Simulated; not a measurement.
# Tl2Ca4Ce2O6, PBE: a self-consistent calculation at fixed positions

Program: an electronic-structure code (development build), plane waves with its own PAW datasets. The cell is a known structure type with other elements put in, at an estimated volume. It was generated, and needn't be a real material.

## Input

Lengths are in Å, energies in eV and positions fractional. Keys for the starting density, mixing and convergence are left out.

```yaml
crystal:
  lattice:
    - [3.954697, 0.0, 0.0]
    - [-1.977349, 3.42487, 0.0]
    - [0.0, 0.0, 18.972275]
  atoms:
    - { symbol: Tl, position: [0.66667, 0.33333, 0.75] }
    - { symbol: Tl, position: [0.33333, 0.66667, 0.25] }
    - { symbol: Ca, position: [0.33333, 0.66667, 0.60842] }
    - { symbol: Ca, position: [0.66667, 0.33333, 0.10842] }
    - { symbol: Ca, position: [0.33333, 0.66667, 0.89158] }
    - { symbol: Ca, position: [0.66667, 0.33333, 0.39158] }
    - { symbol: Ce, position: [0.0, 0.0, 0.5] }
    - { symbol: Ce, position: [0.0, 0.0, 0.0] }
    - { symbol: O, position: [0.66667, 0.33333, 0.6353] }
    - { symbol: O, position: [0.33333, 0.66667, 0.1353] }
    - { symbol: O, position: [0.66667, 0.33333, 0.8647] }
    - { symbol: O, position: [0.33333, 0.66667, 0.3647] }
    - { symbol: O, position: [0.33333, 0.66667, 0.75] }
    - { symbol: O, position: [0.66667, 0.33333, 0.25] }
kpoints:
  mp_grid: { grid: [5, 5, 1], shift: [0.0, 0.0, 0.0] }
magnetization:
  spin_polarized: false
scf:
  occupations: { method: fermi_dirac }
  lower_state_search: "off"
hamiltonian:
  pseudopotentials: { kind: paw }
  xc: pbe
basis:
  ecutwfc: 420
```

## Result

- Free energy: -46709.8673 eV per cell, -3336.4191 eV per atom (its zero depends on the PAW datasets)
- Energy extrapolated to zero smearing: -46709.4795 eV per cell
- Valence electrons: 126
- k-points at the start of the run: 5
- Spin: not polarised

Electrons near each atom are the smooth valence density's integral over a sphere (radii in Å: Tl 1.40, Ca 1.40, Ce 1.40, O 0.95). The spheres may overlap, only waves up to 11 Å⁻¹ are summed, and the values aren't ionic charges.

| Atom | Electrons |
|---|---|
| Tl 1 | 11.40 |
| Tl 2 | 11.40 |
| Ca 3 | 8.68 |
| Ca 4 | 8.68 |
| Ca 5 | 8.68 |
| Ca 6 | 8.68 |
| Ce 7 | 9.55 |
| Ce 8 | 9.55 |
| O 9 | 5.60 |
| O 10 | 5.60 |
| O 11 | 5.60 |
| O 12 | 5.60 |
| O 13 | 5.58 |
| O 14 | 5.58 |

Long-wave Fourier components of the smooth valence density, as its integral over the cell times exp(-iG·r), in electrons:

| h k l | d, Å | Re | Im |
|---|---|---|---|
| 0 0 2 | 9.486 | -9.68 | 0.00 |
| 0 0 4 | 4.743 | -1.94 | 0.00 |
| 0 1 0 | 3.425 | -24.2 | 0.00 |
| 1 0 0 | 3.425 | -24.2 | 0.00 |
| 1 -1 0 | 3.425 | -24.2 | 0.00 |
| 0 1 1 | 3.370 | 4.10 | 0.00 |
| 0 1 -1 | 3.370 | -4.10 | 0.00 |
| 1 0 1 | 3.370 | -4.10 | 0.00 |
| 1 0 -1 | 3.370 | 4.10 | 0.00 |
| 1 -1 1 | 3.370 | 4.10 | 0.00 |
| 1 -1 -1 | 3.370 | -4.10 | 0.00 |
| 0 1 2 | 3.221 | 20.9 | 0.00 |
| 0 1 -2 | 3.221 | 20.9 | 0.00 |
| 1 0 2 | 3.221 | 20.9 | 0.00 |

This state isn't known to be the ground state.
